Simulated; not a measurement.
# LaSi2Ta2, PBE: a self-consistent calculation at fixed positions

Program: an electronic-structure code (development build), plane waves with its own PAW datasets. The cell is a known structure type with other elements put in, then strained and with its atoms displaced. It was generated, and needn't be a real material.

## Input

Lengths are in Å, energies in eV and positions fractional. Keys for the starting density, mixing and convergence are left out.

```yaml
crystal:
  lattice:
    - [0.011532, 4.109213, -0.087888]
    - [4.16127, 0.011532, 0.014647]
    - [2.068029, 2.170615, -5.49698]
  atoms:
    - { symbol: La, position: [0.999083, 0.97711, 0.010942] }
    - { symbol: Si, position: [0.391626, 0.379792, 0.237721] }
    - { symbol: Si, position: [0.625155, 0.629872, 0.763126] }
    - { symbol: Ta, position: [0.743279, 0.253798, 0.501587] }
    - { symbol: Ta, position: [0.243282, 0.773527, 0.485765] }
kpoints:
  mp_grid: { grid: [5, 5, 4], shift: [0.5, 0.5, 0.0] }
magnetization:
  spin_polarized: false
scf:
  occupations: { method: fermi_dirac }
  lower_state_search: "off"
hamiltonian:
  pseudopotentials: { kind: paw }
  xc: pbe
basis:
  ecutwfc: 420
```

## Result

- Free energy: -27388.0350 eV per cell, -5477.6070 eV per atom (its zero depends on the PAW datasets)
- Energy extrapolated to zero smearing: -27387.9913 eV per cell
- Valence electrons: 45
- k-points at the start of the run: 51
- Spin: not polarised

Electrons near each atom are the smooth valence density's integral over a sphere (radii in Å: La 1.40, Si 1.40, Ta 1.40). The spheres may overlap, only waves up to 11 Å⁻¹ are summed, and the values aren't ionic charges.

| Atom | Electrons |
|---|---|
| La 1 | 8.31 |
| Si 2 | 3.96 |
| Si 3 | 3.86 |
| Ta 4 | 11.49 |
| Ta 5 | 11.52 |

Long-wave Fourier components of the smooth valence density, as its integral over the cell times exp(-iG·r), in electrons:

| h k l | d, Å | Re | Im |
|---|---|---|---|
| 0 0 1 | 5.457 | -12.5 | -1.38 |
| 0 1 0 | 3.897 | 4.11 | 0.85 |
| 1 0 1 | 3.897 | 2.15 | -0.27 |
| 0 1 1 | 3.879 | 2.64 | 0.55 |
| 1 0 0 | 3.792 | 2.91 | 0.18 |
| 1 1 1 | 2.931 | -6.84 | 0.17 |
| 1 -1 0 | 2.914 | -6.72 | -2.21 |
| 1 0 2 | 2.781 | 5.82 | -0.40 |
| 0 1 -1 | 2.748 | 3.17 | 0.85 |
| 0 1 2 | 2.729 | 3.96 | 0.00 |
| 0 0 2 | 2.728 | 13.1 | 0.49 |
| 1 0 -1 | 2.668 | 4.68 | 0.15 |
| 1 1 2 | 2.609 | 14.1 | 0.43 |
| 1 -1 1 | 2.608 | 13.7 | 1.22 |

This state isn't known to be the ground state.
